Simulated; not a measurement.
# ErLu4P3, r2SCAN +U: a self-consistent calculation at fixed positions

Program: an electronic-structure code (development build), plane waves with its own PAW datasets. The cell is a known structure type with other elements put in, then strained and with its atoms displaced. It was generated, and needn't be a real material.

## Input

Lengths are in Å, energies in eV and positions fractional. Keys for the starting density, mixing and convergence are left out.

```yaml
crystal:
  lattice:
    - [4.221209, -0.138529, -0.019509]
    - [-0.138529, 4.485791, -0.024054]
    - [-0.035767, -0.044099, 8.194938]
  atoms:
    - { symbol: Er, position: [0.969706, 0.990237, 0.494763] }
    - { symbol: Lu, position: [0.491688, 0.01594, 0.186758] }
    - { symbol: Lu, position: [0.007037, 0.489939, 0.17487] }
    - { symbol: Lu, position: [0.491152, 0.989356, 0.831677] }
    - { symbol: Lu, position: [0.985385, 0.494233, 0.820895] }
    - { symbol: P, position: [0.995277, 0.988745, 0.009526] }
    - { symbol: P, position: [0.488523, 0.502094, 0.347612] }
    - { symbol: P, position: [0.478038, 0.508353, 0.643957] }
kpoints:
  mp_grid: { grid: [4, 4, 3], shift: [0.0, 0.0, 0.5] }
magnetization:
  spin_polarized: false
scf:
  occupations: { method: fermi_dirac }
hamiltonian:
  pseudopotentials: { kind: paw }
  xc: r2scan
  hubbard:
    projectors: all-electron-ortho-atomic
    sites: [{ species: Er, l: f, u_eff: 4.47 }]
basis:
  ecutwfc: 500
```

## Result

- Free energy: -73353.2541 eV per cell, -9169.1568 eV per atom (its zero depends on the PAW datasets)
- Energy extrapolated to zero smearing: -73353.1695 eV per cell
- Valence electrons: 137
- k-points at the start of the run: 26
- Spin: not polarised

Electrons near each atom are the smooth valence density's integral over a sphere (radii in Å: Er 1.40, Lu 1.40, P 1.39). The spheres may overlap, only waves up to 11 Å⁻¹ are summed, and the values aren't ionic charges.

| Atom | Electrons |
|---|---|
| Er 1 | 20.06 |
| Lu 2 | 23.39 |
| Lu 3 | 23.37 |
| Lu 4 | 23.29 |
| Lu 5 | 23.29 |
| P 6 | 5.23 |
| P 7 | 4.95 |
| P 8 | 4.84 |

Eigenvalues of the Hubbard occupation matrices (for one spin):

- Er 1 4f: 0.00 0.98 0.98 0.99 0.99 0.99 0.99

Long-wave Fourier components of the smooth valence density, as its integral over the cell times exp(-iG·r), in electrons:

| h k l | d, Å | Re | Im |
|---|---|---|---|
| 0 0 1 | 8.194 | 20.1 | -2.01 |
| 0 1 0 | 4.479 | 14.5 | -1.20 |
| 1 0 0 | 4.215 | 14.0 | 1.52 |
| 0 0 2 | 4.097 | -30.6 | 2.84 |
| 0 1 -1 | 3.949 | -7.33 | -0.11 |
| 0 1 1 | 3.912 | -14.3 | -3.76 |
| 1 0 -1 | 3.763 | -8.24 | -3.84 |
| 1 0 1 | 3.734 | -12.5 | -2.69 |
| 1 -1 0 | 3.172 | -49.5 | 0.86 |
| 0 1 -2 | 3.040 | 20.3 | -1.18 |
| 0 1 2 | 3.006 | 15.0 | 6.44 |
| 1 1 0 | 2.976 | -48.6 | 0.32 |
| 1 -1 1 | 2.959 | -44.8 | -2.96 |
| 1 -1 -1 | 2.957 | -44.5 | -2.51 |

This state isn't known to be the ground state.
